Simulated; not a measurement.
# K4H2Te6, PBE with spin-orbit coupling: a self-consistent calculation at fixed positions

Program: an electronic-structure code (development build), plane waves with its own PAW datasets. The cell is a known structure type with other elements put in, at an estimated volume. It was generated, and needn't be a real material.

## Input

Lengths are in Å, energies in eV and positions fractional. Keys for the starting density, mixing and convergence are left out.

```yaml
crystal:
  lattice:
    - [7.817975, 0.0, 0.0]
    - [3.908988, -6.777008, 0.0]
    - [2.638739, 0.0, -7.888633]
  atoms:
    - { symbol: K, position: [0.5, 0.0, 0.0] }
    - { symbol: H, position: [0.1681, 0.6638, 0.0] }
    - { symbol: H, position: [0.8319, 0.3362, 0.0] }
    - { symbol: K, position: [0.0, 0.0, 0.5] }
    - { symbol: K, position: [0.3455, 0.309, 0.5] }
    - { symbol: K, position: [0.6545, 0.691, 0.5] }
    - { symbol: Te, position: [0.57343, 0.3675, 0.78385] }
    - { symbol: Te, position: [0.05907, 0.3675, 0.21615] }
    - { symbol: Te, position: [0.42657, 0.6325, 0.21615] }
    - { symbol: Te, position: [0.94093, 0.6325, 0.78385] }
    - { symbol: Te, position: [0.20549, 0.0, 0.78807] }
    - { symbol: Te, position: [0.79451, 0.0, 0.21193] }
kpoints:
  mp_grid: { grid: [3, 3, 3], shift: [0.0, 0.0, 0.5] }
magnetization:
  noncollinear: true
  spin_orbit: true
scf:
  occupations: { method: fermi_dirac }
hamiltonian:
  pseudopotentials: { kind: paw_fr }
  xc: pbe
basis:
  ecutwfc: 420
```

## Result

- Free energy: -48076.4536 eV per cell, -4006.3711 eV per atom (its zero depends on the PAW datasets)
- Energy extrapolated to zero smearing: -48076.2020 eV per cell
- Valence electrons: 134
- k-points at the start of the run: 10
- Spin: spinor wavefunctions, with every site's spin moment under 0.01 μB

Electrons near each atom are the smooth valence density's integral over a sphere (radii in Å: K 1.40, H 0.66, Te 1.40). The spheres may overlap, only waves up to 11 Å⁻¹ are summed, and the values aren't ionic charges.

| Atom | Electrons |
|---|---|
| K 1 | 7.89 |
| H 2 | 0.39 |
| H 3 | 0.39 |
| K 4 | 7.86 |
| K 5 | 7.86 |
| K 6 | 7.86 |
| Te 7 | 13.95 |
| Te 8 | 13.95 |
| Te 9 | 13.95 |
| Te 10 | 13.95 |
| Te 11 | 13.97 |
| Te 12 | 13.97 |

Long-wave Fourier components of the smooth valence density, as its integral over the cell times exp(-iG·r), in electrons:

| h k l | d, Å | Re | Im |
|---|---|---|---|
| 0 0 1 | 7.889 | 5.26 | 0.00 |
| 0 1 0 | 6.777 | -0.93 | 0.00 |
| 1 0 0 | 6.505 | 1.06 | 0.00 |
| 1 1 0 | 6.505 | 1.06 | 0.00 |
| 1 0 1 | 5.887 | 0.34 | 0.00 |
| 1 1 1 | 5.887 | 0.34 | 0.00 |
| 0 1 1 | 5.141 | 3.10 | 0.00 |
| 0 1 -1 | 5.141 | 3.10 | 0.00 |
| 1 0 -1 | 4.448 | -6.84 | 0.00 |
| 1 1 -1 | 4.448 | -6.84 | 0.00 |
| 0 0 2 | 3.944 | -36.0 | 0.00 |
| 1 0 2 | 3.886 | -10.1 | 0.00 |
| 1 1 2 | 3.886 | -10.1 | 0.00 |
| 2 1 1 | 3.859 | -17.2 | 0.00 |

This state isn't known to be the ground state.
